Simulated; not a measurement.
# NiF4, a composed functional: a self-consistent calculation at fixed positions

Program: an electronic-structure code (development build), plane waves with its own PAW datasets. The system is an isolated atom, molecule or cluster in a periodic box.

## Input

Lengths are in Å, energies in eV and positions fractional. Keys for the starting density, mixing and convergence are left out.

```yaml
crystal:
  lattice:
    - [12.535641, 0.0, 0.0]
    - [0.0, 12.443725, 0.0]
    - [0.0, 0.0, 12.281557]
  atoms:
    - { symbol: Ni, position: [0.509979103, 0.509984004, 0.464789028], spin: 2 }
    - { symbol: F, position: [0.385522312, 0.564544266, 0.414748486] }
    - { symbol: F, position: [0.542757954, 0.388369983, 0.393498119] }
    - { symbol: F, position: [0.492090716, 0.479385115, 0.606501881] }
    - { symbol: F, position: [0.614477688, 0.611630017, 0.449684827] }
kpoints:
  mp_grid: { grid: [1, 1, 1], shift: [0, 0, 0] }
magnetization:
  spin_polarized: true
scf:
  occupations: { method: fermi_dirac }
hamiltonian:
  pseudopotentials: { kind: paw }
  xc:
    exchange: pbe
    correlation: pbe
    exx: { coeff: 0.34, omega: 0.275 }
basis:
  ecutwfc: 420
```

## Result

- Free energy: -9063.4923 eV per cell, -1812.6985 eV per atom (its zero depends on the PAW datasets)
- Energy extrapolated to zero smearing: -9063.4923 eV per cell
- Valence electrons: 46
- k-points at the start of the run: 1
- Spin: collinear
- Total spin moment of the cell: about 4.0 μB

Electrons near each atom are the smooth valence density's integral over a sphere (radii in Å: Ni 1.38, F 0.96). The spheres may overlap, only waves up to 11 Å⁻¹ are summed, and the values aren't ionic charges. The spin moments are the program's own, from other spheres that don't overlap.

| Atom | Electrons | Spin moment, μB |
|---|---|---|
| Ni 1 | 18.17 | 2.33 |
| F 2 | 6.61 | 0.40 |
| F 3 | 6.62 | 0.39 |
| F 4 | 6.62 | 0.39 |
| F 5 | 6.60 | 0.40 |

Long-wave Fourier components of the smooth valence density, as its integral over the cell times exp(-iG·r), in electrons:

| h k l | d, Å | Re | Im |
|---|---|---|---|
| 1 0 0 | 12.536 | -41.4 | 2.58 |
| 0 1 0 | 12.444 | -41.2 | 2.94 |
| 0 0 1 | 12.282 | -40.4 | -9.51 |
| 1 1 0 | 8.831 | 37.2 | -2.64 |
| 1 -1 0 | 8.831 | 37.4 | -0.14 |
| 1 0 1 | 8.773 | 37.0 | 5.17 |
| 1 0 -1 | 8.773 | 35.6 | -10.4 |
| 0 1 1 | 8.741 | 37.0 | 4.14 |
| 0 1 -1 | 8.741 | 35.4 | -11.0 |
| 1 1 1 | 7.170 | -32.9 | -3.46 |
| 1 1 -1 | 7.170 | -32.0 | 10.2 |
| 1 -1 1 | 7.170 | -33.3 | -5.70 |
| 1 -1 -1 | 7.170 | -33.2 | 5.02 |
| 2 0 0 | 6.268 | 30.1 | -4.77 |

This state isn't known to be the ground state.
